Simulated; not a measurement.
# PtRb2Cl6, r2SCAN0: a self-consistent calculation at fixed positions

Program: an electronic-structure code (development build), plane waves with its own PAW datasets. The cell is a known structure type with other elements put in, then strained and with its atoms displaced. It was generated, and needn't be a real material.

## Input

Lengths are in Å, energies in eV and positions fractional. Keys for the starting density, mixing and convergence are left out.

```yaml
crystal:
  lattice:
    - [0.020969, 5.101971, 5.12915]
    - [5.033012, 0.127724, 5.022395]
    - [5.132198, 5.094401, 0.028539]
  atoms:
    - { symbol: Pt, position: [0.002385, 0.01936, 0.980506] }
    - { symbol: Rb, position: [0.255744, 0.24036, 0.248389] }
    - { symbol: Rb, position: [0.749158, 0.745238, 0.756212] }
    - { symbol: Cl, position: [0.772382, 0.234927, 0.228612] }
    - { symbol: Cl, position: [0.244788, 0.747196, 0.242282] }
    - { symbol: Cl, position: [0.246136, 0.771717, 0.743962] }
    - { symbol: Cl, position: [0.755222, 0.249698, 0.746816] }
    - { symbol: Cl, position: [0.251954, 0.240825, 0.751305] }
    - { symbol: Cl, position: [0.770738, 0.763228, 0.224102] }
kpoints:
  mp_grid: { grid: [2, 2, 2], shift: [0, 0, 0] }
magnetization:
  spin_polarized: false
scf:
  occupations: { method: fermi_dirac }
hamiltonian:
  pseudopotentials: { kind: paw }
  xc: r2scan0
basis:
  ecutwfc: 500
```

## Result

The hybrid ran on the mesh above. Its free energy and density were then corrected to a 3×3×3 mesh, by adding the change that an r2SCAN run showed between the two meshes.

- Free energy: -25601.4808 eV per cell, -2844.6090 eV per atom (its zero depends on the PAW datasets)
- Valence electrons: 78
- k-points at the start of the run: 8
- Spin: not polarised

Electrons near each atom are the smooth valence density's integral over a sphere (radii in Å: Pt 1.40, Rb 1.40, Cl 1.28). The spheres may overlap, only waves up to 11 Å⁻¹ are summed, and the values aren't ionic charges.

| Atom | Electrons |
|---|---|
| Pt 1 | 16.77 |
| Rb 2 | 7.44 |
| Rb 3 | 7.44 |
| Cl 4 | 6.21 |
| Cl 5 | 6.14 |
| Cl 6 | 6.18 |
| Cl 7 | 6.17 |
| Cl 8 | 6.20 |
| Cl 9 | 6.17 |

Long-wave Fourier components of the smooth valence density, as its integral over the cell times exp(-iG·r), in electrons:

| h k l | d, Å | Re | Im |
|---|---|---|---|
| 1 1 1 | 5.906 | 17.3 | -0.17 |
| 1 0 0 | 5.873 | 17.2 | -0.36 |
| 0 0 1 | 5.861 | 17.4 | 1.98 |
| 0 1 0 | 5.710 | 17.4 | -1.81 |
| 0 1 1 | 5.071 | 12.7 | 0.09 |
| 1 1 0 | 5.060 | 12.5 | -2.24 |
| 1 0 1 | 5.032 | 12.5 | 1.97 |
| 2 1 1 | 3.617 | 13.8 | -0.50 |
| 1 1 2 | 3.615 | 13.7 | 0.46 |
| 1 0 -1 | 3.610 | 13.8 | 0.54 |
| 1 2 1 | 3.553 | 13.5 | -0.32 |
| 1 -1 0 | 3.529 | 13.5 | 0.61 |
| 0 1 -1 | 3.521 | 13.1 | -2.29 |
| 0 1 2 | 3.081 | 9.77 | 1.23 |

This state isn't known to be the ground state.
